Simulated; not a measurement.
# Mn2Te2S, r2SCAN: a self-consistent calculation at fixed positions

Program: an electronic-structure code (development build), plane waves with its own PAW datasets. The cell is a known structure type with other elements put in, then strained and with its atoms displaced. It was generated, and needn't be a real material.

## Input

Lengths are in Å, energies in eV and positions fractional. Keys for the starting density, mixing and convergence are left out.

```yaml
crystal:
  lattice:
    - [3.802289, 0.062736, 0.034749]
    - [-1.846814, 3.330828, -0.039701]
    - [-1.801885, 1.029157, 9.580236]
  atoms:
    - { symbol: Mn, position: [0.098539, 0.873501, 0.323527] }
    - { symbol: Mn, position: [0.88773, 0.097226, 0.676175] }
    - { symbol: Te, position: [0.699721, 0.295847, 0.150721] }
    - { symbol: Te, position: [0.299527, 0.728969, 0.859384] }
    - { symbol: S, position: [0.507558, 0.512799, 0.496434] }
kpoints:
  mp_grid: { grid: [5, 5, 2], shift: [0.0, 0.5, 0.5] }
magnetization:
  spin_polarized: true
scf:
  occupations: { method: fermi_dirac }
hamiltonian:
  pseudopotentials: { kind: paw }
  xc: r2scan
basis:
  ecutwfc: 500
```

## Result

- Free energy: -22705.8893 eV per cell, -4541.1779 eV per atom (its zero depends on the PAW datasets)
- Energy extrapolated to zero smearing: -22705.8527 eV per cell
- Valence electrons: 68
- k-points at the start of the run: 25
- Spin: collinear
- Total spin moment of the cell: about 8.0 μB

Electrons near each atom are the smooth valence density's integral over a sphere (radii in Å: Mn 1.40, Te 1.40, S 1.32). The spheres may overlap, only waves up to 11 Å⁻¹ are summed, and the values aren't ionic charges. The spin moments are the program's own, from other spheres that don't overlap.

| Atom | Electrons | Spin moment, μB |
|---|---|---|
| Mn 1 | 13.87 | 4.18 |
| Mn 2 | 13.79 | 4.28 |
| Te 3 | 14.10 | -0.25 |
| Te 4 | 14.07 | -0.28 |
| S 5 | 5.26 | 0.00 |

Long-wave Fourier components of the smooth valence density, as its integral over the cell times exp(-iG·r), in electrons:

| h k l | d, Å | Re | Im |
|---|---|---|---|
| 0 0 1 | 9.603 | 0.01 | -0.72 |
| 0 0 2 | 4.802 | -17.3 | 0.60 |
| 0 1 0 | 3.343 | 9.23 | 2.13 |
| 1 0 0 | 3.337 | 7.78 | 0.88 |
| 0 1 1 | 3.263 | -9.91 | 2.28 |
| 1 0 -1 | 3.262 | -11.6 | -0.67 |
| 1 -1 -1 | 3.234 | 11.3 | -1.17 |
| 0 0 3 | 3.201 | -0.22 | 1.60 |
| 1 -1 0 | 3.197 | -9.80 | -1.50 |
| 0 1 -1 | 3.061 | -3.90 | -2.63 |
| 1 0 1 | 3.052 | -5.17 | -1.23 |
| 1 -1 -2 | 2.948 | -2.92 | 2.79 |
| 1 0 -2 | 2.888 | -37.0 | -1.58 |
| 0 1 2 | 2.886 | -37.9 | 0.51 |

This state isn't known to be the ground state.
